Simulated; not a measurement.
# AuCs2, HSE06: a self-consistent calculation at fixed positions

Program: an electronic-structure code (development build), plane waves with its own PAW datasets. The cell is a known structure type with other elements put in, at an estimated volume. It was generated, and needn't be a real material.

## Input

Lengths are in Å, energies in eV and positions fractional. Keys for the starting density, mixing and convergence are left out.

```yaml
crystal:
  lattice:
    - [4.1758, 0.0, 0.0]
    - [-2.0879, 3.616355, 0.0]
    - [-2.0879, 1.205452, 6.85663]
  atoms:
    - { symbol: Au, position: [0.0, 0.0, 0.0] }
    - { symbol: Cs, position: [0.255, 0.745, 0.765] }
    - { symbol: Cs, position: [0.745, 0.255, 0.235] }
kpoints:
  mp_grid: { grid: [3, 3, 2], shift: [0, 0, 0] }
magnetization:
  spin_polarized: false
scf:
  occupations: { method: fermi_dirac }
hamiltonian:
  pseudopotentials: { kind: paw }
  xc: hse06
basis:
  ecutwfc: 420
```

## Result

The hybrid ran on the mesh above. Its free energy and density were then corrected to a 5×5×3 mesh, by adding the change that a PBE run showed between the two meshes.

- Free energy: -24501.2119 eV per cell, -8167.0706 eV per atom (its zero depends on the PAW datasets)
- Valence electrons: 37
- k-points at the start of the run: 8
- Spin: not polarised

Electrons near each atom are the smooth valence density's integral over a sphere (radii in Å: Au 1.40, Cs 1.40). The spheres may overlap, only waves up to 11 Å⁻¹ are summed, and the values aren't ionic charges.

| Atom | Electrons |
|---|---|
| Au 1 | 18.15 |
| Cs 2 | 6.80 |
| Cs 3 | 6.80 |

Long-wave Fourier components of the smooth valence density, as its integral over the cell times exp(-iG·r), in electrons:

| h k l | d, Å | Re | Im |
|---|---|---|---|
| 0 0 1 | 6.857 | 18.7 | 0.00 |
| 0 1 0 | 3.562 | 13.3 | 0.00 |
| 1 0 0 | 3.562 | 13.3 | 0.00 |
| 1 -1 -1 | 3.562 | 13.3 | 0.00 |
| 0 0 2 | 3.428 | 5.64 | 0.00 |
| 0 1 1 | 3.412 | 5.63 | 0.00 |
| 1 0 -1 | 3.412 | 5.63 | 0.00 |
| 1 -1 0 | 3.412 | 5.64 | 0.00 |
| 0 1 -1 | 2.958 | 17.4 | 0.00 |
| 1 0 1 | 2.958 | 17.4 | 0.00 |
| 1 -1 -2 | 2.958 | 17.4 | 0.00 |
| 1 -1 1 | 2.716 | 10.0 | 0.00 |
| 0 1 2 | 2.716 | 10.0 | 0.00 |
| 1 0 -2 | 2.716 | 10.0 | 0.00 |

This state isn't known to be the ground state.
